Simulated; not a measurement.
# K2NaCl6Mo, r2SCAN: a self-consistent calculation at fixed positions

Program: an electronic-structure code (development build), plane waves with its own PAW datasets. The cell is a known structure type with other elements put in, at an estimated volume. It was generated, and needn't be a real material.

## Input

Lengths are in Å, energies in eV and positions fractional. Keys for the starting density, mixing and convergence are left out.

```yaml
crystal:
  lattice:
    - [0.0, 4.884812, 4.884812]
    - [4.884812, 0.0, 4.884812]
    - [4.884812, 4.884812, 0.0]
  atoms:
    - { symbol: K, position: [0.25, 0.25, 0.25] }
    - { symbol: K, position: [0.75, 0.75, 0.75] }
    - { symbol: Na, position: [0.5, 0.5, 0.5] }
    - { symbol: Cl, position: [0.76, 0.24, 0.24] }
    - { symbol: Cl, position: [0.24, 0.76, 0.24] }
    - { symbol: Cl, position: [0.24, 0.76, 0.76] }
    - { symbol: Cl, position: [0.76, 0.24, 0.76] }
    - { symbol: Cl, position: [0.24, 0.24, 0.76] }
    - { symbol: Cl, position: [0.76, 0.76, 0.24] }
    - { symbol: Mo, position: [0.0, 0.0, 0.0] }
kpoints:
  mp_grid: { grid: [3, 3, 3], shift: [0.0, 0.0, 0.0] }
magnetization:
  spin_polarized: false
scf:
  occupations: { method: fermi_dirac }
  lower_state_search: "off"
hamiltonian:
  pseudopotentials: { kind: paw }
  xc: r2scan
total_charge: 1
basis:
  ecutwfc: 500
```

## Result

- Free energy: -16064.1876 eV per cell, -1606.4188 eV per atom (its zero depends on the PAW datasets)
- Energy extrapolated to zero smearing: -16064.0493 eV per cell
- Valence electrons: 82
- k-points at the start of the run: 4
- Spin: not polarised

Electrons near each atom are the smooth valence density's integral over a sphere (radii in Å: K 1.40, Na 1.40, Cl 1.28, Mo 1.40). The spheres may overlap, only waves up to 11 Å⁻¹ are summed, and the values aren't ionic charges.

| Atom | Electrons |
|---|---|
| K 1 | 7.78 |
| K 2 | 7.78 |
| Na 3 | 8.50 |
| Cl 4 | 6.28 |
| Cl 5 | 6.28 |
| Cl 6 | 6.28 |
| Cl 7 | 6.28 |
| Cl 8 | 6.28 |
| Cl 9 | 6.28 |
| Mo 10 | 12.64 |

Long-wave Fourier components of the smooth valence density, as its integral over the cell times exp(-iG·r), in electrons:

| h k l | d, Å | Re | Im |
|---|---|---|---|
| 0 0 1 | 5.641 | 5.58 | 0.00 |
| 0 1 0 | 5.641 | 5.58 | 0.00 |
| 1 0 0 | 5.641 | 5.58 | 0.00 |
| 1 1 1 | 5.641 | 5.58 | 0.00 |
| 0 1 1 | 4.885 | 15.6 | 0.00 |
| 1 0 1 | 4.885 | 15.6 | 0.00 |
| 1 1 0 | 4.885 | 15.6 | 0.00 |
| 1 2 1 | 3.454 | 18.6 | 0.00 |
| 2 1 1 | 3.454 | 18.6 | 0.00 |
| 0 1 -1 | 3.454 | 18.6 | 0.00 |
| 1 0 -1 | 3.454 | 18.6 | 0.00 |
| 1 1 2 | 3.454 | 18.6 | 0.00 |
| 1 -1 0 | 3.454 | 18.6 | 0.00 |
| 0 1 2 | 2.946 | 0.39 | 0.00 |

This state isn't known to be the ground state.
